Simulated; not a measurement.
# PdS2Sr, PBE with spin-orbit coupling: a self-consistent calculation at fixed positions

Program: an electronic-structure code (development build), plane waves with its own PAW datasets. The cell is a known structure type with other elements put in, at an estimated volume. It was generated, and needn't be a real material.

## Input

Lengths are in Å, energies in eV and positions fractional. Keys for the starting density, mixing and convergence are left out.

```yaml
crystal:
  lattice:
    - [1.934889, 3.351322, 0.0]
    - [-1.934889, 3.351322, 0.0]
    - [0.0, 0.0, 6.740759]
  atoms:
    - { symbol: Pd, position: [0.0, 0.0, 0.0] }
    - { symbol: S, position: [0.3333, 0.3334, 0.2247] }
    - { symbol: S, position: [0.6667, 0.6666, 0.7753] }
    - { symbol: Sr, position: [0.0, 0.0, 0.5] }
kpoints:
  mp_grid: { grid: [5, 5, 3], shift: [0.0, 0.0, 0.0] }
magnetization:
  noncollinear: true
  spin_orbit: true
scf:
  occupations: { method: fermi_dirac }
hamiltonian:
  pseudopotentials: { kind: paw_fr }
  xc: pbe
basis:
  ecutwfc: 420
```

## Result

- Free energy: -12327.1968 eV per cell, -3081.7992 eV per atom (its zero depends on the PAW datasets)
- Energy extrapolated to zero smearing: -12327.1181 eV per cell
- Valence electrons: 40
- k-points at the start of the run: 24
- Spin: spinor wavefunctions, with every site's spin moment under 0.01 μB

Electrons near each atom are the smooth valence density's integral over a sphere (radii in Å: Pd 1.40, S 1.32, Sr 1.40). The spheres may overlap, only waves up to 11 Å⁻¹ are summed, and the values aren't ionic charges.

| Atom | Electrons |
|---|---|
| Pd 1 | 16.97 |
| S 2 | 5.26 |
| S 3 | 5.26 |
| Sr 4 | 8.16 |

Long-wave Fourier components of the smooth valence density, as its integral over the cell times exp(-iG·r), in electrons:

| h k l | d, Å | Re | Im |
|---|---|---|---|
| 0 0 1 | 6.741 | 9.77 | 0.00 |
| 0 0 2 | 3.370 | 11.8 | 0.00 |
| 0 1 0 | 3.351 | 14.7 | 0.00 |
| 1 0 0 | 3.351 | 14.7 | 0.00 |
| 1 1 0 | 3.351 | 14.7 | 0.00 |
| 0 1 1 | 3.001 | 2.05 | 0.00 |
| 0 1 -1 | 3.001 | 11.0 | 0.00 |
| 1 0 1 | 3.001 | 2.05 | 0.00 |
| 1 0 -1 | 3.001 | 11.0 | 0.00 |
| 1 1 1 | 3.001 | 11.0 | 0.00 |
| 1 1 -1 | 3.001 | 2.05 | 0.00 |
| 0 1 2 | 2.377 | 13.4 | 0.00 |
| 0 1 -2 | 2.377 | 14.7 | 0.00 |
| 1 0 2 | 2.377 | 13.4 | 0.00 |

This state isn't known to be the ground state.
